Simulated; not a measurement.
# Cs2H2, a composed functional: a self-consistent calculation at fixed positions

Program: an electronic-structure code (development build), plane waves with its own PAW datasets. The cell is strained, with displaced atoms. It was generated, and needn't be a real material.

## Input

Lengths are in Å, energies in eV and positions fractional. Keys for the starting density, mixing and convergence are left out.

```yaml
crystal:
  lattice:
    - [-6.614759, 3.32224, 3.18483]
    - [3.210564, -0.12761, 3.118809]
    - [3.145624, 3.0614, -0.06267]
  atoms:
    - { symbol: Cs, position: [0.01474, 0.025959, 0.962668] }
    - { symbol: Cs, position: [0.465116, 0.542177, 0.481847] }
    - { symbol: H, position: [0.258732, 0.783727, 0.751427] }
    - { symbol: H, position: [0.721272, 0.264674, 0.199687] }
kpoints:
  mp_grid: { grid: [2, 3, 3], shift: [0, 0, 0] }
magnetization:
  spin_polarized: false
scf:
  occupations: { method: fermi_dirac, width: 0.0146 }
hamiltonian:
  pseudopotentials: { kind: paw }
  xc: { exchange: pbe, correlation: pbe, exx: { coeff: 0.257 } }
basis:
  ecutwfc: 420
```

## Result

The hybrid ran on the mesh above. Its free energy and density were then corrected to a 3×5×5 mesh, by adding the change that a PBE run showed between the two meshes.

- Free energy: -11382.0607 eV per cell, -2845.5152 eV per atom (its zero depends on the PAW datasets)
- Valence electrons: 20
- k-points at the start of the run: 10
- Spin: not polarised

Electrons near each atom are the smooth valence density's integral over a sphere (radii in Å: Cs 1.40, H 0.66). The spheres may overlap, only waves up to 11 Å⁻¹ are summed, and the values aren't ionic charges.

| Atom | Electrons |
|---|---|
| Cs 1 | 6.69 |
| Cs 2 | 6.70 |
| H 3 | 0.61 |
| H 4 | 0.58 |

Long-wave Fourier components of the smooth valence density, as its integral over the cell times exp(-iG·r), in electrons:

| h k l | d, Å | Re | Im |
|---|---|---|---|
| 1 0 0 | 7.496 | -0.16 | -2.24 |
| 0 1 0 | 3.829 | 0.20 | 0.43 |
| 1 -1 -1 | 3.793 | 0.01 | -2.29 |
| 0 0 1 | 3.779 | 0.22 | 0.58 |
| 2 0 0 | 3.748 | 6.14 | 0.79 |
| 1 -1 0 | 3.748 | 6.11 | 1.87 |
| 1 0 -1 | 3.649 | 6.08 | -0.71 |
| 0 1 1 | 3.553 | 6.06 | -0.32 |
| 2 -1 -1 | 3.238 | 8.12 | 1.29 |
| 1 0 1 | 3.154 | 8.16 | 1.94 |
| 1 1 0 | 3.150 | 8.32 | -1.15 |
| 2 -1 0 | 3.018 | 0.97 | -1.95 |
| 2 0 -1 | 2.939 | 0.00 | -2.08 |
| 1 1 1 | 2.834 | 0.49 | -0.20 |

This state isn't known to be the ground state.
